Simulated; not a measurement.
# SeY, a composed functional: a self-consistent calculation at fixed positions

Program: an electronic-structure code (development build), plane waves with its own PAW datasets. The cell matches entry 1527462 of the Crystallography Open Database, at 0.949 times its volume per atom.

## Input

Lengths are in Å, energies in eV and positions fractional. Keys for the starting density, mixing and convergence are left out.

```yaml
crystal:
  lattice:
    - [0.0, 2.82533, 2.82533]
    - [2.82533, 0.0, 2.82533]
    - [2.82533, 2.82533, 0.0]
  atoms:
    - { symbol: Se, position: [0.0, 0.0, 0.0] }
    - { symbol: "Y", position: [0.5, 0.5, 0.5] }
kpoints:
  mp_grid: { grid: [3, 3, 3], shift: [0, 0, 0] }
magnetization:
  spin_polarized: false
scf:
  occupations: { method: fermi_dirac }
hamiltonian:
  pseudopotentials: { kind: paw }
  xc:
    exchange: hjs_pbesol
    correlation: pbesol
    exx: { coeff: 0.216, omega: 0.228 }
basis:
  ecutwfc: 420
```

## Result

The hybrid ran on the mesh above. Its free energy and density were then corrected to a 6×6×6 mesh, by adding the change that a PBEsol run showed between the two meshes.

- Free energy: -9250.4009 eV per cell, -4625.2004 eV per atom (its zero depends on the PAW datasets)
- Valence electrons: 27
- k-points at the start of the run: 4
- Spin: not polarised

Electrons near each atom are the smooth valence density's integral over a sphere (radii in Å: Se 1.40, Y 1.40). The spheres may overlap, only waves up to 11 Å⁻¹ are summed, and the values aren't ionic charges.

| Atom | Electrons |
|---|---|
| Se 1 | 15.25 |
| Y 2 | 8.96 |

Long-wave Fourier components of the smooth valence density, as its integral over the cell times exp(-iG·r), in electrons:

| h k l | d, Å | Re | Im |
|---|---|---|---|
| 0 0 1 | 3.262 | 5.77 | 0.00 |
| 0 1 0 | 3.262 | 5.77 | 0.00 |
| 1 0 0 | 3.262 | 5.77 | 0.00 |
| 1 1 1 | 3.262 | 5.77 | 0.00 |
| 0 1 1 | 2.825 | 15.3 | 0.00 |
| 1 0 1 | 2.825 | 15.3 | 0.00 |
| 1 1 0 | 2.825 | 15.3 | 0.00 |
| 0 1 -1 | 1.998 | 10.6 | 0.00 |
| 1 0 -1 | 1.998 | 10.6 | 0.00 |
| 1 1 2 | 1.998 | 10.6 | 0.00 |
| 1 2 1 | 1.998 | 10.6 | 0.00 |
| 1 -1 0 | 1.998 | 10.6 | 0.00 |
| 2 1 1 | 1.998 | 10.6 | 0.00 |
| 0 1 2 | 1.704 | 4.57 | 0.00 |

This state isn't known to be the ground state.
